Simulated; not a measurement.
# CuBr, r2SCANh: a self-consistent calculation at fixed positions

Program: an electronic-structure code (development build), plane waves with its own PAW datasets. The cell matches entry 9008841 of the Crystallography Open Database, at 1.123 times its volume per atom.

## Input

Lengths are in Å, energies in eV and positions fractional. Keys for the starting density, mixing and convergence are left out.

```yaml
crystal:
  lattice:
    - [0.0, 2.957484, 2.957484]
    - [2.957484, 0.0, 2.957484]
    - [2.957484, 2.957484, 0.0]
  atoms:
    - { symbol: Cu, position: [0.0, 0.0, 0.0] }
    - { symbol: Br, position: [0.25, 0.25, 0.25] }
kpoints:
  mp_grid: { grid: [3, 3, 3], shift: [0, 0, 0] }
magnetization:
  spin_polarized: false
scf:
  occupations: { method: fermi_dirac }
hamiltonian:
  pseudopotentials: { kind: paw }
  xc: r2scanh
basis:
  ecutwfc: 500
```

## Result

The hybrid ran on the mesh above. Its free energy and density were then corrected to a 5×5×5 mesh, by adding the change that an r2SCAN run showed between the two meshes.

- Free energy: -9423.7187 eV per cell, -4711.8594 eV per atom (its zero depends on the PAW datasets)
- Valence electrons: 26
- k-points at the start of the run: 4
- Spin: not polarised

Electrons near each atom are the smooth valence density's integral over a sphere (radii in Å: Cu 1.40, Br 1.40). The spheres may overlap, only waves up to 11 Å⁻¹ are summed, and the values aren't ionic charges.

| Atom | Electrons |
|---|---|
| Cu 1 | 18.32 |
| Br 2 | 6.24 |

Long-wave Fourier components of the smooth valence density, as its integral over the cell times exp(-iG·r), in electrons:

| h k l | d, Å | Re | Im |
|---|---|---|---|
| 0 0 1 | 3.415 | 15.4 | -3.51 |
| 0 1 0 | 3.415 | 15.4 | -3.51 |
| 1 0 0 | 3.415 | 15.4 | -3.51 |
| 1 1 1 | 3.415 | 15.4 | 3.51 |
| 0 1 1 | 2.958 | 11.8 | 0.00 |
| 1 0 1 | 2.958 | 11.8 | 0.00 |
| 1 1 0 | 2.958 | 11.8 | 0.00 |
| 1 2 1 | 2.091 | 12.9 | 0.00 |
| 2 1 1 | 2.091 | 12.9 | 0.00 |
| 0 1 -1 | 2.091 | 12.9 | 0.00 |
| 1 0 -1 | 2.091 | 12.9 | 0.00 |
| 1 1 2 | 2.091 | 12.9 | 0.00 |
| 1 -1 0 | 2.091 | 12.9 | 0.00 |
| 1 1 -1 | 1.783 | 10.5 | -0.29 |

This state isn't known to be the ground state.
